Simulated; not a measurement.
# LiP2Zr2, PBEsol: a self-consistent calculation at fixed positions

Program: an electronic-structure code (development build), plane waves with its own PAW datasets. The cell is a known structure type with other elements put in, at an estimated volume. It was generated, and needn't be a real material.

## Input

Lengths are in Å, energies in eV and positions fractional. Keys for the starting density, mixing and convergence are left out.

```yaml
crystal:
  lattice:
    - [0.0, 3.954274, 0.0]
    - [3.954274, 0.0, 0.0]
    - [1.977137, 1.977137, -4.833586]
  atoms:
    - { symbol: Li, position: [0.0, 0.0, 0.0] }
    - { symbol: P, position: [0.3828, 0.3828, 0.2344] }
    - { symbol: P, position: [0.6172, 0.6172, 0.7656] }
    - { symbol: Zr, position: [0.75, 0.25, 0.5] }
    - { symbol: Zr, position: [0.25, 0.75, 0.5] }
kpoints:
  mp_grid: { grid: [5, 5, 4], shift: [0.0, 0.0, 0.5] }
magnetization:
  spin_polarized: false
scf:
  occupations: { method: fermi_dirac }
  lower_state_search: "off"
hamiltonian:
  pseudopotentials: { kind: paw }
  xc: pbesol
basis:
  ecutwfc: 420
```

## Result

- Free energy: -9940.8767 eV per cell, -1988.1753 eV per atom (its zero depends on the PAW datasets)
- Energy extrapolated to zero smearing: -9940.8335 eV per cell
- Valence electrons: 37
- k-points at the start of the run: 30
- Spin: not polarised

Electrons near each atom are the smooth valence density's integral over a sphere (radii in Å: Li 1.40, P 1.39, Zr 1.40). The spheres may overlap, only waves up to 11 Å⁻¹ are summed, and the values aren't ionic charges.

| Atom | Electrons |
|---|---|
| Li 1 | 2.71 |
| P 2 | 5.45 |
| P 3 | 5.45 |
| Zr 4 | 10.97 |
| Zr 5 | 10.97 |

Long-wave Fourier components of the smooth valence density, as its integral over the cell times exp(-iG·r), in electrons:

| h k l | d, Å | Re | Im |
|---|---|---|---|
| 0 0 1 | 4.834 | -15.0 | 0.00 |
| 0 1 0 | 3.660 | -1.72 | 0.00 |
| 0 1 1 | 3.660 | -1.72 | 0.00 |
| 1 0 0 | 3.660 | -1.72 | 0.00 |
| 1 0 1 | 3.660 | -1.72 | 0.00 |
| 1 1 1 | 2.796 | -6.06 | 0.00 |
| 1 -1 0 | 2.796 | -6.06 | 0.00 |
| 0 1 2 | 2.498 | 3.17 | 0.00 |
| 0 1 -1 | 2.498 | 3.17 | 0.00 |
| 1 0 2 | 2.498 | 3.17 | 0.00 |
| 1 0 -1 | 2.498 | 3.17 | 0.00 |
| 1 1 0 | 2.420 | 10.7 | 0.00 |
| 1 1 2 | 2.420 | 10.7 | 0.00 |
| 1 -1 1 | 2.420 | 10.7 | 0.00 |

This state isn't known to be the ground state.
